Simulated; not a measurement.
# SeSb2Te2, PBEsol: a self-consistent calculation at fixed positions

Program: an electronic-structure code (development build), plane waves with its own PAW datasets. The cell is a crystal's, with a point defect. It was generated, and needn't be a real material.

## Input

Lengths are in Å, energies in eV and positions fractional. Keys for the starting density, mixing and convergence are left out.

```yaml
crystal:
  lattice:
    - [2.110672, 3.604719, 0.000724]
    - [-2.100319, 3.598741, 0.020074]
    - [-0.049557, -2.372542, 9.949952]
  atoms:
    - { symbol: Se, position: [0.397871, 0.395495, 0.186148] }
    - { symbol: Sb, position: [0.598829, 0.620049, 0.820655] }
    - { symbol: Te, position: [0.806783, 0.773791, 0.357618] }
    - { symbol: Te, position: [0.211341, 0.211838, 0.64063] }
    - { symbol: Sb, position: [0.00055, 0.001111, 0.003369] }
kpoints:
  mp_grid: { grid: [5, 5, 2], shift: [0.0, 0.0, 0.0] }
magnetization:
  spin_polarized: false
scf:
  occupations: { method: fermi_dirac }
  lower_state_search: "off"
hamiltonian:
  pseudopotentials: { kind: paw }
  xc: pbesol
basis:
  ecutwfc: 420
```

## Result

- Free energy: -32042.8013 eV per cell, -6408.5603 eV per atom (its zero depends on the PAW datasets)
- Energy extrapolated to zero smearing: -32042.7569 eV per cell
- Valence electrons: 78
- k-points at the start of the run: 26
- Spin: not polarised

Electrons near each atom are the smooth valence density's integral over a sphere (radii in Å: Se 1.40, Sb 1.40, Te 1.40). The spheres may overlap, only waves up to 11 Å⁻¹ are summed, and the values aren't ionic charges.

| Atom | Electrons |
|---|---|
| Se 1 | 14.75 |
| Sb 2 | 13.03 |
| Te 3 | 13.90 |
| Te 4 | 13.99 |
| Sb 5 | 13.02 |

Long-wave Fourier components of the smooth valence density, as the integral over the cell of the density times exp(-iG·r), in electrons:

| h k l | d, Å | Re | Im |
|---|---|---|---|
| 0 0 1 | 9.956 | 7.14 | -1.78 |
| 0 0 2 | 4.978 | -10.2 | -1.08 |
| 1 0 0 | 3.611 | -1.34 | -1.70 |
| 0 1 0 | 3.609 | -2.56 | -0.31 |
| 1 1 -1 | 3.573 | -3.32 | 1.51 |
| 1 0 -1 | 3.541 | -5.12 | -0.31 |
| 0 1 -1 | 3.519 | -2.72 | -2.58 |
| 1 1 0 | 3.506 | -3.54 | 1.76 |
| 0 0 3 | 3.319 | 7.62 | 1.57 |
| 0 1 1 | 3.279 | 3.60 | 2.56 |
| 1 0 1 | 3.265 | 2.51 | 0.36 |
| 1 1 -2 | 3.237 | 4.00 | -1.01 |
| 1 0 -2 | 3.115 | 45.6 | -0.16 |
| 1 1 1 | 3.092 | 46.4 | -1.21 |

This state isn't known to be the ground state.
